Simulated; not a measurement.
# LaHg2, PBEsol with spin-orbit coupling: a self-consistent calculation at fixed positions

Program: an electronic-structure code (development build), plane waves with its own PAW datasets. The cell is strained, with displaced atoms. It was generated, and needn't be a real material.

## Input

Lengths are in Å, energies in eV and positions fractional. Keys for the starting density, mixing and convergence are left out.

```yaml
crystal:
  lattice:
    - [2.49352, 4.405283, 0.002978]
    - [-2.495759, 4.406575, -0.063144]
    - [0.048544, -0.025503, 3.692081]
  atoms:
    - { symbol: La, position: [0.921933, 0.034908, 0.915755] }
    - { symbol: Hg, position: [0.339569, 0.280916, 0.492991] }
    - { symbol: Hg, position: [0.708307, 0.636912, 0.443475] }
kpoints:
  mp_grid: { grid: [4, 4, 5], shift: [0.0, 0.0, 0.5] }
magnetization:
  noncollinear: true
  spin_orbit: true
scf:
  occupations: { method: fermi_dirac }
hamiltonian:
  pseudopotentials: { kind: paw_fr }
  xc: pbesol
basis:
  ecutwfc: 420
```

## Result

- Free energy: -33583.6609 eV per cell, -11194.5536 eV per atom (its zero depends on the PAW datasets)
- Energy extrapolated to zero smearing: -33583.6213 eV per cell
- Valence electrons: 51
- k-points at the start of the run: 42
- Spin: spinor wavefunctions, with every site's spin moment under 0.01 μB

Electrons near each atom are the smooth valence density's integral over a sphere (radii in Å: La 1.40, Hg 1.40). The spheres may overlap, only waves up to 11 Å⁻¹ are summed, and the values aren't ionic charges.

| Atom | Electrons |
|---|---|
| La 1 | 8.19 |
| Hg 2 | 18.69 |
| Hg 3 | 18.69 |

Long-wave Fourier components of the smooth valence density, as its integral over the cell times exp(-iG·r), in electrons:

| h k l | d, Å | Re | Im |
|---|---|---|---|
| 1 1 0 | 4.406 | -14.2 | -0.45 |
| 0 1 0 | 4.341 | -7.07 | -4.96 |
| 1 0 0 | 4.340 | -6.87 | 4.97 |
| 0 0 1 | 3.691 | -23.4 | -2.94 |
| 0 1 -1 | 2.854 | 9.60 | -2.03 |
| 1 1 -1 | 2.849 | 21.5 | -2.58 |
| 1 0 1 | 2.834 | 14.6 | 3.63 |
| 1 1 1 | 2.810 | 14.1 | 6.22 |
| 1 0 -1 | 2.789 | 9.02 | -2.21 |
| 0 1 1 | 2.772 | 15.1 | 6.94 |
| 1 2 0 | 2.531 | 21.9 | 7.44 |
| 2 1 0 | 2.531 | 22.2 | 1.08 |
| 1 -1 0 | 2.494 | 21.0 | -6.42 |
| 2 2 0 | 2.203 | -1.03 | 0.44 |

This state isn't known to be the ground state.
